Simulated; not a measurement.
# Cu4Si4Ce4, a composed functional: a self-consistent calculation at fixed positions

Program: an electronic-structure code (development build), plane waves with its own PAW datasets. The cell is disordered. It was generated, and needn't be a real material.

## Input

Lengths are in Å, energies in eV and positions fractional. Keys for the starting density, mixing and convergence are left out.

```yaml
crystal:
  lattice:
    - [6.848421, 0.113602, 0.589792]
    - [0.057869, 6.626611, 1.521345]
    - [-0.543486, 0.178007, 5.911697]
  atoms:
    - { symbol: Cu, position: [0.150351, 0.247547, 0.91838], spin: 1.0 }
    - { symbol: Cu, position: [0.483568, 0.075209, 0.894166], spin: -1.0 }
    - { symbol: Cu, position: [0.008363, 0.976649, 0.248537], spin: 1.0 }
    - { symbol: Cu, position: [0.434412, 0.722189, 0.835402], spin: -1.0 }
    - { symbol: Si, position: [0.317917, 0.807742, 0.197347], spin: 0.0 }
    - { symbol: Si, position: [0.369471, 0.452196, 0.645862], spin: 0.0 }
    - { symbol: Si, position: [0.283993, 0.997147, 0.502936], spin: 0.0 }
    - { symbol: Si, position: [0.1347, 0.910977, 0.860023], spin: 0.0 }
    - { symbol: Ce, position: [0.45985, 0.347491, 0.219607], spin: 1.0 }
    - { symbol: Ce, position: [0.682392, 0.709705, 0.434754], spin: -1.0 }
    - { symbol: Ce, position: [0.883382, 0.580047, 0.975914], spin: 1.0 }
    - { symbol: Ce, position: [0.835728, 0.177119, 0.601956], spin: -1.0 }
  symmetry: { detect: false, time_reversal: true }
kpoints:
  mp_grid: { grid: [3, 3, 3], shift: [0.0, 0.5, 0.0] }
magnetization:
  spin_polarized: true
scf:
  occupations: { method: methfessel_paxton, width: 0.1751 }
  lower_state_search: "off"
hamiltonian:
  pseudopotentials: { kind: paw }
  xc:
    exchange: { pbe: { weight: 1.0, kappa: 0.514, mu: 0.1999 } }
    correlation: { pbe: 1.0 }
basis:
  ecutwfc: 420
```

## Result

- Free energy: -55154.8874 eV per cell, -4596.2406 eV per atom (its zero depends on the PAW datasets)
- Energy extrapolated to zero smearing: -55154.8939 eV per cell
- Valence electrons: 140
- k-points at the start of the run: 14
- Spin: collinear
- Total spin moment of the cell: about 4.1 μB

Electrons near each atom are the smooth valence density's integral over a sphere (radii in Å: Cu 1.40, Si 1.40, Ce 1.40). The spheres may overlap, only waves up to 11 Å⁻¹ are summed, and the values aren't ionic charges. The spin moments are the program's own, from other spheres that don't overlap.

| Atom | Electrons | Spin moment, μB |
|---|---|---|
| Cu 1 | 18.69 | 0.00 |
| Cu 2 | 18.53 | 0.00 |
| Cu 3 | 18.56 | 0.00 |
| Cu 4 | 18.78 | 0.00 |
| Si 5 | 3.54 | 0.00 |
| Si 6 | 3.22 | -0.01 |
| Si 7 | 3.41 | 0.00 |
| Si 8 | 3.78 | 0.00 |
| Ce 9 | 9.39 | 0.64 |
| Ce 10 | 9.45 | 0.78 |
| Ce 11 | 9.36 | 0.96 |
| Ce 12 | 9.33 | 0.81 |

Long-wave Fourier components of the smooth valence density, as its integral over the cell times exp(-iG·r), in electrons:

| h k l | d, Å | Re | Im |
|---|---|---|---|
| 1 0 0 | 6.867 | -9.16 | -13.8 |
| 0 1 0 | 6.574 | 22.5 | -4.65 |
| 0 0 1 | 5.748 | 31.4 | 13.1 |
| 0 1 1 | 4.995 | 5.92 | -13.6 |
| 1 1 0 | 4.863 | -1.51 | -19.2 |
| 1 -1 0 | 4.642 | 18.7 | 5.75 |
| 1 0 -1 | 4.445 | -15.8 | 1.11 |
| 1 0 1 | 4.372 | 3.36 | -44.5 |
| 1 1 1 | 4.080 | -6.63 | -27.2 |
| 1 -1 -1 | 4.000 | 14.8 | 24.4 |
| 0 1 -1 | 3.871 | 0.84 | -4.19 |
| 2 0 0 | 3.434 | 32.8 | 8.82 |
| 1 1 -1 | 3.430 | -37.8 | 13.1 |
| 1 -1 1 | 3.318 | -24.3 | -26.6 |

This state isn't known to be the ground state. An open f shell has many self-consistent states, and a run often ends in a higher one.
